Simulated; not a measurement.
# CsZn4P3, r2SCAN: a self-consistent calculation at fixed positions

Program: an electronic-structure code (development build), plane waves with its own PAW datasets. The cell is a known structure type with other elements put in, at an estimated volume. It was generated, and needn't be a real material.

## Input

Lengths are in Å, energies in eV and positions fractional. Keys for the starting density, mixing and convergence are left out.

```yaml
crystal:
  lattice:
    - [4.080021, 0.0, 0.0]
    - [0.0, 4.080021, 0.0]
    - [0.0, 0.0, 10.120397]
  atoms:
    - { symbol: Cs, position: [0.0, 0.0, 0.5] }
    - { symbol: Zn, position: [0.0, 0.5, 0.15773] }
    - { symbol: Zn, position: [0.5, 0.0, 0.15773] }
    - { symbol: Zn, position: [0.0, 0.5, 0.84227] }
    - { symbol: Zn, position: [0.5, 0.0, 0.84227] }
    - { symbol: P, position: [0.5, 0.5, 0.28642] }
    - { symbol: P, position: [0.5, 0.5, 0.71358] }
    - { symbol: P, position: [0.0, 0.0, 0.0] }
kpoints:
  mp_grid: { grid: [5, 5, 2], shift: [0.0, 0.0, 0.5] }
magnetization:
  spin_polarized: false
scf:
  occupations: { method: fermi_dirac, width: 0.0417 }
  lower_state_search: "off"
hamiltonian:
  pseudopotentials: { kind: paw }
  xc: r2scan
basis:
  ecutwfc: 500
```

## Result

- Free energy: -21269.3241 eV per cell, -2658.6655 eV per atom (its zero depends on the PAW datasets)
- Energy extrapolated to zero smearing: -21269.3240 eV per cell
- Valence electrons: 72
- k-points at the start of the run: 6
- Spin: not polarised

Electrons near each atom are the smooth valence density's integral over a sphere (radii in Å: Cs 1.40, Zn 1.40, P 1.39). The spheres may overlap, only waves up to 11 Å⁻¹ are summed, and the values aren't ionic charges.

| Atom | Electrons |
|---|---|
| Cs 1 | 6.68 |
| Zn 2 | 11.29 |
| Zn 3 | 11.29 |
| Zn 4 | 11.29 |
| Zn 5 | 11.29 |
| P 6 | 4.59 |
| P 7 | 4.59 |
| P 8 | 4.66 |

Long-wave Fourier components of the smooth valence density, as its integral over the cell times exp(-iG·r), in electrons:

| h k l | d, Å | Re | Im |
|---|---|---|---|
| 0 0 1 | 10.120 | 19.7 | 0.00 |
| 0 0 2 | 5.060 | -13.6 | 0.00 |
| 0 1 0 | 4.080 | 1.64 | 0.00 |
| 1 0 0 | 4.080 | 1.64 | 0.00 |
| 0 1 1 | 3.784 | -0.39 | 0.00 |
| 0 1 -1 | 3.784 | -0.39 | 0.00 |
| 1 0 1 | 3.784 | -0.39 | 0.00 |
| 1 0 -1 | 3.784 | -0.39 | 0.00 |
| 0 0 3 | 3.373 | -33.7 | 0.00 |
| 0 1 2 | 3.176 | 9.05 | 0.00 |
| 0 1 -2 | 3.176 | 9.05 | 0.00 |
| 1 0 2 | 3.176 | 9.05 | 0.00 |
| 1 0 -2 | 3.176 | 9.05 | 0.00 |
| 1 1 0 | 2.885 | -25.2 | 0.00 |

This state isn't known to be the ground state.
